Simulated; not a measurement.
# Ga3Mg3La3, r2SCAN: a self-consistent calculation at fixed positions

Program: an electronic-structure code (development build), plane waves with its own PAW datasets. The cell is disordered. It was generated, and needn't be a real material.

## Input

Lengths are in Å, energies in eV and positions fractional. Keys for the starting density, mixing and convergence are left out.

```yaml
crystal:
  lattice:
    - [6.220877, -0.245963, -0.206687]
    - [-1.138849, 6.390496, 0.524872]
    - [0.007167, -0.38049, 6.559041]
  atoms:
    - { symbol: Ga, position: [0.589464, 0.736199, 0.210563] }
    - { symbol: Ga, position: [0.747522, 0.108712, 0.926468] }
    - { symbol: Ga, position: [0.307686, 0.449965, 0.456626] }
    - { symbol: Mg, position: [0.457006, 0.667323, 0.810722] }
    - { symbol: Mg, position: [0.480928, 0.321531, 0.119578] }
    - { symbol: Mg, position: [0.181921, 0.222537, 0.803395] }
    - { symbol: La, position: [0.24094, 0.912349, 0.442897] }
    - { symbol: La, position: [0.97976, 0.576217, 0.026031] }
    - { symbol: La, position: [0.810681, 0.212282, 0.459671] }
kpoints:
  mp_grid: { grid: [3, 3, 3], shift: [0.5, 0.0, 0.5] }
magnetization:
  spin_polarized: false
scf:
  occupations: { method: fermi_dirac, width: 0.0997 }
  lower_state_search: "off"
hamiltonian:
  pseudopotentials: { kind: paw }
  xc: r2scan
basis:
  ecutwfc: 500
```

## Result

- Free energy: -35944.3768 eV per cell, -3993.8196 eV per atom (its zero depends on the PAW datasets)
- Energy extrapolated to zero smearing: -35944.2658 eV per cell
- Valence electrons: 102
- k-points at the start of the run: 14
- Spin: not polarised

Electrons near each atom are the smooth valence density's integral over a sphere (radii in Å: Ga 1.40, Mg 1.40, La 1.40). The spheres may overlap, only waves up to 11 Å⁻¹ are summed, and the values aren't ionic charges.

| Atom | Electrons |
|---|---|
| Ga 1 | 11.96 |
| Ga 2 | 11.89 |
| Ga 3 | 12.02 |
| Mg 4 | 8.90 |
| Mg 5 | 9.07 |
| Mg 6 | 8.99 |
| La 7 | 8.22 |
| La 8 | 8.21 |
| La 9 | 8.21 |

Long-wave Fourier components of the smooth valence density, as its integral over the cell times exp(-iG·r), in electrons:

| h k l | d, Å | Re | Im |
|---|---|---|---|
| 0 0 1 | 6.566 | 7.23 | -5.25 |
| 0 1 0 | 6.358 | -8.32 | -8.52 |
| 1 0 0 | 6.080 | -16.4 | -4.14 |
| 1 -1 0 | 4.960 | 6.29 | 23.3 |
| 0 1 1 | 4.608 | 9.67 | 6.51 |
| 0 1 -1 | 4.528 | -7.81 | -5.90 |
| 1 0 -1 | 4.519 | -8.78 | 8.52 |
| 1 0 1 | 4.406 | 3.13 | 27.6 |
| 1 -1 -1 | 4.025 | 6.65 | -0.09 |
| 1 1 0 | 3.986 | 7.40 | 3.11 |
| 1 -1 1 | 3.894 | -10.3 | -3.53 |
| 1 1 -1 | 3.416 | -9.10 | 0.03 |
| 1 1 1 | 3.399 | -2.75 | 6.12 |
| 0 0 2 | 3.283 | 6.57 | 14.0 |

This state isn't known to be the ground state.
